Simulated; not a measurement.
# Si4Ce4, PBE: a self-consistent calculation at fixed positions

Program: an electronic-structure code (development build), plane waves with its own PAW datasets. The cell matches entry 1528027 of the Crystallography Open Database, at 1.029 times its volume per atom.

## Input

Lengths are in Å, energies in eV and positions fractional. Keys for the starting density, mixing and convergence are left out.

```yaml
crystal:
  lattice:
    - [8.380869, 0.0, 0.0]
    - [0.0, 3.99364, 0.0]
    - [0.0, 0.0, 6.009746]
  atoms:
    - { symbol: Si, position: [0.0336, 0.25, 0.6205] }
    - { symbol: Si, position: [0.4664, 0.75, 0.1205] }
    - { symbol: Si, position: [0.5336, 0.25, 0.8795] }
    - { symbol: Si, position: [0.9664, 0.75, 0.3795] }
    - { symbol: Ce, position: [0.1794, 0.25, 0.113] }
    - { symbol: Ce, position: [0.3206, 0.75, 0.613] }
    - { symbol: Ce, position: [0.6794, 0.25, 0.387] }
    - { symbol: Ce, position: [0.8206, 0.75, 0.887] }
kpoints:
  mp_grid: { grid: [2, 5, 3], shift: [0.5, 0.5, 0.0] }
magnetization:
  spin_polarized: false
scf:
  occupations: { method: fermi_dirac }
  lower_state_search: "off"
hamiltonian:
  pseudopotentials: { kind: paw }
  xc: pbe
basis:
  ecutwfc: 420
```

## Result

- Free energy: -28850.9308 eV per cell, -3606.3663 eV per atom (its zero depends on the PAW datasets)
- Energy extrapolated to zero smearing: -28850.4663 eV per cell
- Valence electrons: 64
- k-points at the start of the run: 6
- Spin: not polarised

Electrons near each atom are the smooth valence density's integral over a sphere (radii in Å: Si 1.40, Ce 1.40). The spheres may overlap, only waves up to 11 Å⁻¹ are summed, and the values aren't ionic charges.

| Atom | Electrons |
|---|---|
| Si 1 | 3.31 |
| Si 2 | 3.31 |
| Si 3 | 3.31 |
| Si 4 | 3.31 |
| Ce 5 | 9.30 |
| Ce 6 | 9.30 |
| Ce 7 | 9.30 |
| Ce 8 | 9.30 |

Long-wave Fourier components of the smooth valence density, as its integral over the cell times exp(-iG·r), in electrons:

| h k l | d, Å | Re | Im |
|---|---|---|---|
| 1 0 1 | 4.884 | 3.32 | 0.00 |
| 1 0 -1 | 4.884 | 3.32 | 0.00 |
| 2 0 0 | 4.190 | -10.2 | 0.00 |
| 2 0 1 | 3.437 | -9.57 | 0.00 |
| 2 0 -1 | 3.437 | 9.57 | 0.00 |
| 0 1 1 | 3.326 | -9.91 | 0.00 |
| 0 1 -1 | 3.326 | 9.91 | 0.00 |
| 1 1 1 | 3.092 | -12.3 | 0.00 |
| 1 1 -1 | 3.092 | -12.3 | 0.00 |
| 1 -1 1 | 3.092 | 12.3 | 0.00 |
| 1 -1 -1 | 3.092 | 12.3 | 0.00 |
| 0 0 2 | 3.005 | 2.69 | 0.00 |
| 2 1 0 | 2.891 | -14.7 | 0.00 |
| 2 -1 0 | 2.891 | 14.7 | 0.00 |

This state isn't known to be the ground state.
